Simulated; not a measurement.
# Tl2Ba2Ag2, a composed functional: a self-consistent calculation at fixed positions

Program: an electronic-structure code (development build), plane waves with its own PAW datasets. The cell is a known structure type with other elements put in, at an estimated volume. It was generated, and needn't be a real material.

## Input

Lengths are in Å, energies in eV and positions fractional. Keys for the starting density, mixing and convergence are left out.

```yaml
crystal:
  lattice:
    - [2.472203, 4.281978, 0.0]
    - [-2.472203, 4.281978, 0.0]
    - [0.0, 0.0, 9.130132]
  atoms:
    - { symbol: Tl, position: [0.3333, 0.3334, 0.75] }
    - { symbol: Tl, position: [0.6666, 0.6667, 0.25] }
    - { symbol: Ba, position: [0.3333, 0.3334, 0.25] }
    - { symbol: Ba, position: [0.6666, 0.6667, 0.75] }
    - { symbol: Ag, position: [0.0, 0.0, 0.0] }
    - { symbol: Ag, position: [0.0, 0.0, 0.5] }
kpoints:
  mp_grid: { grid: [4, 4, 2], shift: [0.0, 0.0, 0.0] }
magnetization:
  spin_polarized: false
scf:
  occupations: { method: fermi_dirac }
  lower_state_search: "off"
hamiltonian:
  pseudopotentials: { kind: paw }
  xc: { exchange: { pbe: 0.25, rpbe: 0.75 }, correlation: vwn5 }
basis:
  ecutwfc: 420
```

## Result

- Free energy: -50445.4033 eV per cell, -8407.5672 eV per atom (its zero depends on the PAW datasets)
- Energy extrapolated to zero smearing: -50445.3538 eV per cell
- Valence electrons: 84
- k-points at the start of the run: 14
- Spin: not polarised

Electrons near each atom are the smooth valence density's integral over a sphere (radii in Å: Tl 1.40, Ba 1.40, Ag 1.40). The spheres may overlap, only waves up to 11 Å⁻¹ are summed, and the values aren't ionic charges.

| Atom | Electrons |
|---|---|
| Tl 1 | 11.49 |
| Tl 2 | 11.49 |
| Ba 3 | 7.56 |
| Ba 4 | 7.56 |
| Ag 5 | 17.97 |
| Ag 6 | 17.97 |

Long-wave Fourier components of the smooth valence density, as its integral over the cell times exp(-iG·r), in electrons:

| h k l | d, Å | Re | Im |
|---|---|---|---|
| 0 0 2 | 4.565 | 0.32 | 0.00 |
| 0 1 0 | 4.282 | 16.0 | 0.00 |
| 1 0 0 | 4.282 | 16.0 | 0.00 |
| 1 1 0 | 4.282 | 16.0 | 0.00 |
| 0 1 1 | 3.877 | 6.44 | 0.00 |
| 0 1 -1 | 3.877 | -6.44 | 0.00 |
| 1 0 1 | 3.877 | 6.44 | 0.00 |
| 1 0 -1 | 3.877 | -6.44 | 0.00 |
| 1 1 1 | 3.877 | -6.44 | 0.00 |
| 1 1 -1 | 3.877 | 6.44 | 0.00 |
| 0 1 2 | 3.123 | 36.9 | 0.00 |
| 0 1 -2 | 3.123 | 36.9 | 0.00 |
| 1 0 2 | 3.123 | 36.9 | 0.00 |
| 1 0 -2 | 3.123 | 36.9 | 0.00 |

This state isn't known to be the ground state.
